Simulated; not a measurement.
# Ru8Sb16, LDA: a self-consistent calculation at fixed positions

Program: an electronic-structure code (development build), plane waves with its own PAW datasets. The cell is a crystal's, with a point defect. It was generated, and needn't be a real material.

## Input

Lengths are in Å, energies in eV and positions fractional. Keys for the starting density, mixing and convergence are left out.

```yaml
crystal:
  lattice:
    - [6.033326, 0.001782, -6.383164]
    - [-0.020438, 6.702877, 3.170581]
    - [6.053981, -0.047439, 6.402498]
  atoms:
    - { symbol: Ru, position: [0.996132, 0.995671, 0.012576] }
    - { symbol: Ru, position: [0.468683, 0.992453, 0.512428] }
    - { symbol: Sb, position: [0.234879, 0.970417, 0.768442] }
    - { symbol: Ru, position: [0.752986, 0.007839, 0.241235] }
    - { symbol: Ru, position: [0.25504, 0.500828, 0.268861] }
    - { symbol: Ru, position: [0.989448, 0.497864, 0.491729] }
    - { symbol: Ru, position: [0.754253, 0.507676, 0.75587] }
    - { symbol: Ru, position: [0.512899, 0.505461, 0.012242] }
    - { symbol: Sb, position: [0.424039, 0.337372, 0.762845] }
    - { symbol: Sb, position: [0.194376, 0.371458, 0.003731] }
    - { symbol: Ru, position: [0.946704, 0.3655, 0.2421] }
    - { symbol: Sb, position: [0.669093, 0.360972, 0.513761] }
    - { symbol: Sb, position: [0.324238, 0.656944, 0.482502] }
    - { symbol: Sb, position: [0.078003, 0.630779, 0.748299] }
    - { symbol: Sb, position: [0.830241, 0.646878, 0.997224] }
    - { symbol: Sb, position: [0.569106, 0.674385, 0.246344] }
    - { symbol: Sb, position: [0.245476, 0.150498, 0.422556] }
    - { symbol: Sb, position: [0.001051, 0.135182, 0.677153] }
    - { symbol: Sb, position: [0.760938, 0.122815, 0.942498] }
    - { symbol: Sb, position: [0.493902, 0.131959, 0.20075] }
    - { symbol: Sb, position: [0.489051, 0.859381, 0.829886] }
    - { symbol: Sb, position: [0.27235, 0.883955, 0.042553] }
    - { symbol: Sb, position: [0.987395, 0.842575, 0.31853] }
    - { symbol: Sb, position: [0.757254, 0.870998, 0.580249] }
kpoints:
  mp_grid: { grid: [2, 3, 2], shift: [0.5, 0.0, 0.0] }
magnetization:
  spin_polarized: false
scf:
  occupations: { method: gaussian, width: 0.0114 }
  lower_state_search: "off"
hamiltonian:
  pseudopotentials: { kind: paw }
  xc: lda
basis:
  ecutwfc: 420
```

## Result

- Free energy: -147431.7877 eV per cell, -6142.9912 eV per atom (its zero depends on the PAW datasets)
- Energy extrapolated to zero smearing: -147431.7866 eV per cell
- Valence electrons: 368
- k-points at the start of the run: 6
- Spin: not polarised

Electrons near each atom are the smooth valence density's integral over a sphere (radii in Å: Ru 1.40, Sb 1.40). The spheres may overlap, only waves up to 11 Å⁻¹ are summed, and the values aren't ionic charges.

| Atom | Electrons |
|---|---|
| Ru 1 | 15.36 |
| Ru 2 | 15.37 |
| Sb 3 | 13.81 |
| Ru 4 | 15.35 |
| Ru 5 | 15.35 |
| Ru 6 | 15.20 |
| Ru 7 | 15.20 |
| Ru 8 | 15.20 |
| Sb 9 | 13.21 |
| Sb 10 | 13.18 |
| Ru 11 | 14.87 |
| Sb 12 | 13.16 |
| Sb 13 | 13.32 |
| Sb 14 | 13.34 |
| Sb 15 | 13.23 |
| Sb 16 | 13.30 |
| Sb 17 | 13.29 |
| Sb 18 | 13.29 |
| Sb 19 | 13.30 |
| Sb 20 | 13.22 |
| Sb 21 | 13.36 |
| Sb 22 | 13.47 |
| Sb 23 | 13.24 |
| Sb 24 | 13.17 |

Long-wave Fourier components of the smooth valence density, as its integral over the cell times exp(-iG·r), in electrons:

| h k l | d, Å | Re | Im |
|---|---|---|---|
| 0 0 1 | 8.387 | 4.27 | -4.40 |
| 1 0 0 | 8.336 | 1.78 | -2.71 |
| 0 1 0 | 6.715 | 3.59 | 5.20 |
| 1 -1 0 | 6.266 | -2.50 | 2.26 |
| 0 1 1 | 6.241 | 1.57 | 3.83 |
| 1 0 1 | 6.043 | -1.39 | 3.20 |
| 1 0 -1 | 5.789 | -0.42 | 2.82 |
| 1 -1 -1 | 5.755 | -5.27 | 3.71 |
| 0 1 -1 | 4.607 | 6.52 | 0.47 |
| 1 1 0 | 4.580 | -5.63 | -2.10 |
| 1 -1 1 | 4.509 | 57.7 | -0.38 |
| 1 1 1 | 4.475 | 47.7 | 4.87 |
| 0 0 2 | 4.194 | 1.22 | 4.73 |
| 2 -1 0 | 4.168 | 2.20 | 9.07 |

This state isn't known to be the ground state.
